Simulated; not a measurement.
# Li2As2S4, a composed functional: a self-consistent calculation at fixed positions

Program: an electronic-structure code (development build), plane waves with its own PAW datasets. The cell is a known structure type with other elements put in, then strained and with its atoms displaced. It was generated, and needn't be a real material.

## Input

Lengths are in Å, energies in eV and positions fractional. Keys for the starting density, mixing and convergence are left out.

```yaml
crystal:
  lattice:
    - [5.19909, -0.149234, -0.024354]
    - [-0.288254, 5.402039, -0.064423]
    - [-0.093132, -0.321072, 5.179127]
  atoms:
    - { symbol: Li, position: [0.274256, 0.732703, 0.042335] }
    - { symbol: Li, position: [0.771629, 0.263037, 0.929249] }
    - { symbol: As, position: [0.231468, 0.234276, 0.504205] }
    - { symbol: As, position: [0.726672, 0.761359, 0.513578] }
    - { symbol: S, position: [0.238652, 0.740826, 0.498168] }
    - { symbol: S, position: [0.756198, 0.234897, 0.46577] }
    - { symbol: S, position: [0.257327, 0.282684, 0.017505] }
    - { symbol: S, position: [0.671203, 0.76185, 0.997014] }
kpoints:
  mp_grid: { grid: [4, 4, 4], shift: [0.5, 0.5, 0.0] }
magnetization:
  spin_polarized: false
scf:
  occupations: { method: fermi_dirac }
  lower_state_search: "off"
hamiltonian:
  pseudopotentials: { kind: paw }
  xc: { exchange: { b88: 0.72, rpbe: 0.28 }, correlation: pbe }
basis:
  ecutwfc: 420
```

## Result

- Free energy: -13766.0036 eV per cell, -1720.7504 eV per atom (its zero depends on the PAW datasets)
- Energy extrapolated to zero smearing: -13765.9800 eV per cell
- Valence electrons: 60
- k-points at the start of the run: 32
- Spin: not polarised

Electrons near each atom are the smooth valence density's integral over a sphere (radii in Å: Li 1.40, As 1.40, S 1.32). The spheres may overlap, only waves up to 11 Å⁻¹ are summed, and the values aren't ionic charges.

| Atom | Electrons |
|---|---|
| Li 1 | 3.16 |
| Li 2 | 2.70 |
| As 3 | 13.69 |
| As 4 | 13.70 |
| S 5 | 5.25 |
| S 6 | 5.26 |
| S 7 | 5.26 |
| S 8 | 5.30 |

Long-wave Fourier components of the smooth valence density, as the integral over the cell of the density times exp(-iG·r), in electrons:

| h k l | d, Å | Re | Im |
|---|---|---|---|
| 0 1 0 | 5.377 | 1.28 | 0.15 |
| 1 0 0 | 5.182 | -2.34 | -0.60 |
| 0 0 1 | 5.174 | -20.5 | 0.37 |
| 1 -1 0 | 3.898 | 17.9 | 6.43 |
| 0 1 -1 | 3.876 | -2.53 | 0.04 |
| 1 0 -1 | 3.712 | -0.17 | -0.41 |
| 1 0 1 | 3.613 | -3.76 | -0.35 |
| 0 1 1 | 3.597 | -3.11 | 0.26 |
| 1 1 0 | 3.584 | -17.3 | -3.64 |
| 1 -1 1 | 3.165 | -12.8 | 1.10 |
| 1 -1 -1 | 3.064 | -12.9 | -1.25 |
| 1 1 -1 | 3.046 | 12.3 | 2.68 |
| 1 1 1 | 2.857 | 13.5 | 0.40 |
| 0 2 0 | 2.688 | -29.7 | -0.13 |

This state isn't known to be the ground state.
